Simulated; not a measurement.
# S4Si2, PBE: a self-consistent calculation at fixed positions

Program: an electronic-structure code (development build), plane waves with its own PAW datasets. The cell matches entry 1528804 of the Crystallography Open Database, at 1.026 times its volume per atom.

## Input

Lengths are in Å, energies in eV and positions fractional. Keys for the starting density, mixing and convergence are left out.

```yaml
crystal:
  lattice:
    - [0.0, 5.466431, 0.0]
    - [5.466431, 0.0, 0.0]
    - [2.733215, 2.733215, -4.396342]
  atoms:
    - { symbol: S, position: [0.375, 0.3522, 0.75] }
    - { symbol: S, position: [0.6478, 0.125, 0.25] }
    - { symbol: S, position: [0.875, 0.8978, 0.75] }
    - { symbol: S, position: [0.1022, 0.625, 0.25] }
    - { symbol: Si, position: [0.0, 0.0, 0.0] }
    - { symbol: Si, position: [0.75, 0.25, 0.5] }
kpoints:
  mp_grid: { grid: [4, 4, 4], shift: [0.0, 0.0, 0.0] }
magnetization:
  spin_polarized: false
scf:
  occupations: { method: methfessel_paxton, width: 0.0141 }
  lower_state_search: "off"
hamiltonian:
  pseudopotentials: { kind: paw }
  xc: pbe
basis:
  ecutwfc: 420
```

## Result

- Free energy: -4883.6072 eV per cell, -813.9345 eV per atom (its zero depends on the PAW datasets)
- Energy extrapolated to zero smearing: -4883.6072 eV per cell
- Valence electrons: 32
- k-points at the start of the run: 13
- Spin: not polarised

Electrons near each atom are the smooth valence density's integral over a sphere (radii in Å: S 1.32, Si 1.40). The spheres may overlap, only waves up to 11 Å⁻¹ are summed, and the values aren't ionic charges.

| Atom | Electrons |
|---|---|
| S 1 | 5.47 |
| S 2 | 5.47 |
| S 3 | 5.47 |
| S 4 | 5.47 |
| Si 5 | 3.98 |
| Si 6 | 3.98 |

Long-wave Fourier components of the smooth valence density, as its integral over the cell times exp(-iG·r), in electrons:

| h k l | d, Å | Re | Im |
|---|---|---|---|
| 0 1 1 | 4.642 | 3.01 | 3.01 |
| 1 0 1 | 4.642 | 3.01 | -3.01 |
| 0 1 0 | 4.642 | 3.01 | -3.01 |
| 1 0 0 | 4.642 | 3.01 | 3.01 |
| 1 1 2 | 2.903 | 1.82 | -9.84 |
| 1 1 0 | 2.903 | 1.82 | 9.84 |
| 1 -1 1 | 2.903 | 1.82 | 9.84 |
| 1 -1 -1 | 2.903 | 1.82 | -9.84 |
| 0 2 1 | 2.733 | -7.11 | 0.00 |
| 2 0 1 | 2.733 | -7.11 | 0.00 |
| 0 1 2 | 2.583 | 0.06 | -0.06 |
| 1 0 2 | 2.583 | 0.06 | 0.06 |
| 0 1 -1 | 2.583 | 0.06 | 0.06 |
| 1 0 -1 | 2.583 | 0.06 | -0.06 |

This state isn't known to be the ground state.
